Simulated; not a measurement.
# V2F4, r2SCAN +U: a self-consistent calculation at fixed positions

Program: an electronic-structure code (development build), plane waves with its own PAW datasets. The cell is a known structure type with other elements put in, at an estimated volume. It was generated, and needn't be a real material.

## Input

Lengths are in Å, energies in eV and positions fractional. Keys for the starting density, mixing and convergence are left out.

```yaml
crystal:
  lattice:
    - [4.94750899, 0.0, 0.0]
    - [0.0, 4.94750899, 0.0]
    - [0.0, 0.0, 3.25225333]
  atoms:
    - { symbol: V, position: [0.0, 0.0, 0.0], spin: 3.0 }
    - { symbol: V, position: [0.5, 0.5, 0.5], spin: 3.0 }
    - { symbol: F, position: [0.304, 0.304, 0.0] }
    - { symbol: F, position: [0.696, 0.696, 0.0] }
    - { symbol: F, position: [0.804, 0.196, 0.5] }
    - { symbol: F, position: [0.196, 0.804, 0.5] }
kpoints:
  mp_grid: { grid: [4, 4, 6], shift: [0.0, 0.0, 0.0] }
magnetization:
  spin_polarized: true
scf:
  occupations: { method: fermi_dirac }
hamiltonian:
  pseudopotentials: { kind: paw }
  xc: r2scan
  hubbard:
    projectors: all-electron-ortho-atomic
    sites: [{ species: V, l: d, u_eff: 4.28 }]
basis:
  ecutwfc: 500
```

## Result

- Free energy: -9077.9059 eV per cell, -1512.9843 eV per atom (its zero depends on the PAW datasets)
- Energy extrapolated to zero smearing: -9077.9059 eV per cell
- Valence electrons: 54
- k-points at the start of the run: 24
- Spin: collinear
- Total spin moment of the cell: about 6.0 μB

Electrons near each atom are the smooth valence density's integral over a sphere (radii in Å: V 1.40, F 0.96). The spheres may overlap, only waves up to 11 Å⁻¹ are summed, and the values aren't ionic charges. The spin moments are the program's own, from other spheres that don't overlap.

| Atom | Electrons | Spin moment, μB |
|---|---|---|
| V 1 | 11.99 | 2.35 |
| V 2 | 11.99 | 2.35 |
| F 3 | 6.78 | 0.02 |
| F 4 | 6.78 | 0.02 |
| F 5 | 6.78 | 0.02 |
| F 6 | 6.78 | 0.02 |

Long-wave Fourier components of the smooth valence density, as its integral over the cell times exp(-iG·r), in electrons:

| h k l | d, Å | Re | Im |
|---|---|---|---|
| 1 1 0 | 3.498 | 20.8 | 0.00 |
| 1 -1 0 | 3.498 | 20.8 | 0.00 |
| 0 1 1 | 2.718 | 8.65 | 0.00 |
| 0 1 -1 | 2.718 | 8.65 | 0.00 |
| 1 0 1 | 2.718 | 8.65 | 0.00 |
| 1 0 -1 | 2.718 | 8.65 | 0.00 |
| 0 2 0 | 2.474 | -0.66 | 0.00 |
| 2 0 0 | 2.474 | -0.66 | 0.00 |
| 1 1 1 | 2.382 | -16.9 | 0.00 |
| 1 1 -1 | 2.382 | -16.9 | 0.00 |
| 1 -1 1 | 2.382 | 16.9 | 0.00 |
| 1 -1 -1 | 2.382 | 16.9 | 0.00 |
| 1 2 0 | 2.213 | 10.5 | 0.00 |
| 1 -2 0 | 2.213 | -10.5 | 0.00 |

This state isn't known to be the ground state.
